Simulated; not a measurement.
# Ge8Ce4, PBE: a self-consistent calculation at fixed positions

Program: an electronic-structure code (development build), plane waves with its own PAW datasets. The cell is strained, with displaced atoms. It was generated, and needn't be a real material.

## Input

Lengths are in Å, energies in eV and positions fractional. Keys for the starting density, mixing and convergence are left out.

```yaml
crystal:
  lattice:
    - [-2.106913, 2.127703, 7.126843]
    - [4.211821, -0.000462, -0.000458]
    - [-0.000924, 8.459857, 0.014852]
  atoms:
    - { symbol: Ge, position: [0.830514, 0.403757, 0.292671] }
    - { symbol: Ge, position: [0.834127, 0.414454, 0.792582] }
    - { symbol: Ge, position: [0.32629, 0.664784, 0.919936] }
    - { symbol: Ge, position: [0.330935, 0.671088, 0.418118] }
    - { symbol: Ge, position: [0.674012, 0.838898, 0.329586] }
    - { symbol: Ge, position: [0.670079, 0.848986, 0.836275] }
    - { symbol: Ge, position: [0.171911, 0.593699, 0.208997] }
    - { symbol: Ge, position: [0.173385, 0.579999, 0.708738] }
    - { symbol: Ce, position: [0.995603, 0.98912, 0.005007] }
    - { symbol: Ce, position: [0.004722, 0.019115, 0.502596] }
    - { symbol: Ce, position: [0.505099, 0.244163, 0.625916] }
    - { symbol: Ce, position: [0.500961, 0.246888, 0.12455] }
kpoints:
  mp_grid: { grid: [3, 5, 3], shift: [0.5, 0.0, 0.0] }
magnetization:
  spin_polarized: false
scf:
  occupations: { method: fermi_dirac }
  lower_state_search: "off"
hamiltonian:
  pseudopotentials: { kind: paw }
  xc: pbe
basis:
  ecutwfc: 420
```

## Result

- Free energy: -60668.6905 eV per cell, -5055.7242 eV per atom (its zero depends on the PAW datasets)
- Energy extrapolated to zero smearing: -60668.3118 eV per cell
- Valence electrons: 160
- k-points at the start of the run: 23
- Spin: not polarised

Electrons near each atom are the smooth valence density's integral over a sphere (radii in Å: Ge 1.40, Ce 1.40). The spheres may overlap, only waves up to 11 Å⁻¹ are summed, and the values aren't ionic charges.

| Atom | Electrons |
|---|---|
| Ge 1 | 13.33 |
| Ge 2 | 13.32 |
| Ge 3 | 13.32 |
| Ge 4 | 13.31 |
| Ge 5 | 13.33 |
| Ge 6 | 13.31 |
| Ge 7 | 13.32 |
| Ge 8 | 13.33 |
| Ce 9 | 9.39 |
| Ce 10 | 9.39 |
| Ce 11 | 9.38 |
| Ce 12 | 9.39 |

Long-wave Fourier components of the smooth valence density, as the integral over the cell of the density times exp(-iG·r), in electrons:

| h k l | d, Å | Re | Im |
|---|---|---|---|
| 0 0 1 | 8.102 | 0.59 | -0.50 |
| 1 0 0 | 7.123 | 0.44 | 0.01 |
| 1 0 1 | 6.328 | 0.27 | 0.53 |
| 1 0 -1 | 4.718 | -0.42 | 0.35 |
| 1 0 2 | 4.059 | -24.8 | -24.4 |
| 0 0 2 | 4.051 | -24.5 | 24.3 |
| 1 -1 0 | 4.039 | -27.4 | 26.4 |
| 0 1 0 | 4.039 | -22.4 | 23.5 |
| 1 -1 1 | 3.739 | -0.58 | -0.85 |
| 0 1 1 | 3.738 | 1.11 | 0.90 |
| 2 0 1 | 3.673 | -0.05 | 0.76 |
| 2 0 0 | 3.561 | -22.8 | 0.33 |
| 0 1 -1 | 3.502 | -0.78 | 2.03 |
| 1 -1 -1 | 3.502 | 0.51 | -0.22 |

This state isn't known to be the ground state. Spin polarisation was switched off, and a magnetic state may lie much lower.
